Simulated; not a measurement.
# Nd8Au8Sb8, PBEsol: a self-consistent calculation at fixed positions

Program: an electronic-structure code (development build), plane waves with its own PAW datasets. The cell is a crystal's, with a point defect. It was generated, and needn't be a real material.

## Input

Lengths are in Å, energies in eV and positions fractional. Keys for the starting density, mixing and convergence are left out.

```yaml
crystal:
  lattice:
    - [-0.081142, 8.05482, 0.045606]
    - [-4.678109, 0.046841, 0.056895]
    - [2.093791, 4.098719, 16.76854]
  atoms:
    - { symbol: Nd, position: [0.001069, 0.996531, 0.998721] }
    - { symbol: Nd, position: [0.502345, 0.495114, 0.000983] }
    - { symbol: Nd, position: [0.253539, 0.755502, 0.500975] }
    - { symbol: Au, position: [0.749927, 0.250645, 0.498063] }
    - { symbol: Sb, position: [0.281813, 0.036146, 0.106451] }
    - { symbol: Sb, position: [0.772375, 0.554907, 0.111284] }
    - { symbol: Sb, position: [0.357011, 0.298655, 0.611316] }
    - { symbol: Sb, position: [0.861759, 0.804399, 0.607902] }
    - { symbol: Sb, position: [0.142941, 0.19986, 0.389767] }
    - { symbol: Sb, position: [0.639232, 0.696181, 0.389471] }
    - { symbol: Sb, position: [0.230173, 0.440305, 0.890754] }
    - { symbol: Sb, position: [0.723473, 0.952028, 0.887629] }
    - { symbol: Nd, position: [0.002521, 0.322033, 0.659702] }
    - { symbol: Au, position: [0.506734, 0.831902, 0.658828] }
    - { symbol: Au, position: [0.095136, 0.586099, 0.157947] }
    - { symbol: Au, position: [0.586412, 0.077583, 0.155742] }
    - { symbol: Au, position: [0.411271, 0.911905, 0.838834] }
    - { symbol: Au, position: [0.911703, 0.428574, 0.842415] }
    - { symbol: Au, position: [0.498609, 0.175235, 0.337251] }
    - { symbol: Au, position: [0.00153, 0.668786, 0.342204] }
    - { symbol: Nd, position: [0.370783, 0.630707, 0.252075] }
    - { symbol: Nd, position: [0.871775, 0.124271, 0.248629] }
    - { symbol: Nd, position: [0.126493, 0.881226, 0.752306] }
    - { symbol: Nd, position: [0.626658, 0.374318, 0.750717] }
kpoints:
  mp_grid: { grid: [3, 4, 1], shift: [0.5, 0.0, 0.0] }
magnetization:
  spin_polarized: false
scf:
  occupations: { method: cold, width: 0.1299 }
  lower_state_search: "off"
hamiltonian:
  pseudopotentials: { kind: paw }
  xc: pbesol
basis:
  ecutwfc: 420
```

## Result

- Free energy: -213207.7075 eV per cell, -8883.6545 eV per atom (its zero depends on the PAW datasets)
- Energy extrapolated to zero smearing: -213207.3711 eV per cell
- Valence electrons: 384
- k-points at the start of the run: 7
- Spin: not polarised

Electrons near each atom are the smooth valence density's integral over a sphere (radii in Å: Nd 1.40, Au 1.40, Sb 1.40). The spheres may overlap, only waves up to 11 Å⁻¹ are summed, and the values aren't ionic charges.

| Atom | Electrons |
|---|---|
| Nd 1 | 11.47 |
| Nd 2 | 11.49 |
| Nd 3 | 11.49 |
| Au 4 | 17.59 |
| Sb 5 | 13.20 |
| Sb 6 | 13.18 |
| Sb 7 | 13.23 |
| Sb 8 | 13.24 |
| Sb 9 | 13.13 |
| Sb 10 | 13.07 |
| Sb 11 | 13.18 |
| Sb 12 | 13.18 |
| Nd 13 | 11.90 |
| Au 14 | 17.89 |
| Au 15 | 17.89 |
| Au 16 | 17.90 |
| Au 17 | 17.91 |
| Au 18 | 17.93 |
| Au 19 | 17.91 |
| Au 20 | 17.88 |
| Nd 21 | 11.50 |
| Nd 22 | 11.47 |
| Nd 23 | 11.59 |
| Nd 24 | 11.55 |

Long-wave Fourier components of the smooth valence density, as the integral over the cell of the density times exp(-iG·r), in electrons:

| h k l | d, Å | Re | Im |
|---|---|---|---|
| 0 0 1 | 16.770 | -1.52 | -4.04 |
| 0 0 2 | 8.385 | -30.4 | 5.19 |
| 1 0 1 | 7.850 | 0.96 | -9.22 |
| 1 0 0 | 7.811 | -7.29 | 4.45 |
| 1 0 2 | 6.569 | 3.29 | 11.7 |
| 1 0 -1 | 6.501 | 2.26 | -2.19 |
| 0 0 3 | 5.590 | -10.9 | -2.23 |
| 1 0 3 | 5.182 | -5.32 | -6.49 |
| 1 0 -2 | 5.127 | 3.12 | -0.46 |
| 0 1 0 | 4.647 | 4.03 | 0.86 |
| 0 1 -1 | 4.616 | 1.69 | 0.79 |
| 0 1 1 | 4.352 | -4.20 | 7.27 |
| 0 1 -2 | 4.277 | -6.74 | -2.42 |
| 0 0 4 | 4.192 | -77.5 | -7.54 |

This state isn't known to be the ground state. Spin polarisation was switched off, and a magnetic state may lie much lower.
